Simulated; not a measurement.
# I6Tl2Re2, PBEsol: a self-consistent calculation at fixed positions

Program: an electronic-structure code (development build), plane waves with its own PAW datasets. The cell is a known structure type with other elements put in, then strained and with its atoms displaced. It was generated, and needn't be a real material.

## Input

Lengths are in Å, energies in eV and positions fractional. Keys for the starting density, mixing and convergence are left out.

```yaml
crystal:
  lattice:
    - [4.458176, -0.018523, -0.000777]
    - [2.258895, -7.222234, -0.006404]
    - [0.001992, -0.009583, -11.499268]
  atoms:
    - { symbol: I, position: [0.914444, 0.153046, 0.750698] }
    - { symbol: I, position: [0.077381, 0.842903, 0.254166] }
    - { symbol: Tl, position: [0.23172, 0.501999, 0.750019] }
    - { symbol: Tl, position: [0.748533, 0.500587, 0.250786] }
    - { symbol: I, position: [0.634948, 0.713535, 0.944101] }
    - { symbol: I, position: [0.360496, 0.277039, 0.444014] }
    - { symbol: I, position: [0.369505, 0.280759, 0.0601] }
    - { symbol: I, position: [0.65102, 0.728298, 0.560218] }
    - { symbol: Re, position: [0.990268, 0.993755, 0.00119] }
    - { symbol: Re, position: [0.005451, 0.997913, 0.500559] }
kpoints:
  mp_grid: { grid: [4, 3, 2], shift: [0.5, 0.5, 0.0] }
magnetization:
  spin_polarized: false
scf:
  occupations: { method: cold, width: 0.1352 }
  lower_state_search: "off"
hamiltonian:
  pseudopotentials: { kind: paw }
  xc: pbesol
basis:
  ecutwfc: 420
```

## Result

- Free energy: -88653.0228 eV per cell, -8865.3023 eV per atom (its zero depends on the PAW datasets)
- Energy extrapolated to zero smearing: -88653.0212 eV per cell
- Valence electrons: 158
- k-points at the start of the run: 12
- Spin: not polarised

Electrons near each atom are the smooth valence density's integral over a sphere (radii in Å: I 1.40, Tl 1.40, Re 1.40). The spheres may overlap, only waves up to 11 Å⁻¹ are summed, and the values aren't ionic charges.

| Atom | Electrons |
|---|---|
| I 1 | 14.99 |
| I 2 | 15.00 |
| Tl 3 | 11.14 |
| Tl 4 | 11.14 |
| I 5 | 14.99 |
| I 6 | 15.00 |
| I 7 | 14.99 |
| I 8 | 15.00 |
| Re 9 | 13.03 |
| Re 10 | 13.06 |

Long-wave Fourier components of the smooth valence density, as its integral over the cell times exp(-iG·r), in electrons:

| h k l | d, Å | Re | Im |
|---|---|---|---|
| 0 0 1 | 11.499 | -0.41 | -0.05 |
| 0 1 0 | 7.213 | 10.1 | 1.05 |
| 0 1 1 | 6.115 | 1.91 | 0.34 |
| 0 1 -1 | 6.106 | -5.32 | -0.23 |
| 0 0 2 | 5.750 | 17.9 | -0.42 |
| 0 1 2 | 4.500 | 19.1 | -0.07 |
| 0 1 -2 | 4.492 | 19.6 | 0.53 |
| 1 1 0 | 4.269 | 11.0 | 2.59 |
| 1 0 0 | 4.249 | 12.0 | 1.73 |
| 1 1 1 | 4.003 | 9.14 | -0.84 |
| 1 1 -1 | 4.001 | -4.90 | 0.96 |
| 1 0 -1 | 3.986 | 6.39 | -0.09 |
| 1 0 1 | 3.986 | -9.72 | 2.12 |
| 0 0 3 | 3.833 | 0.93 | -0.16 |

This state isn't known to be the ground state.
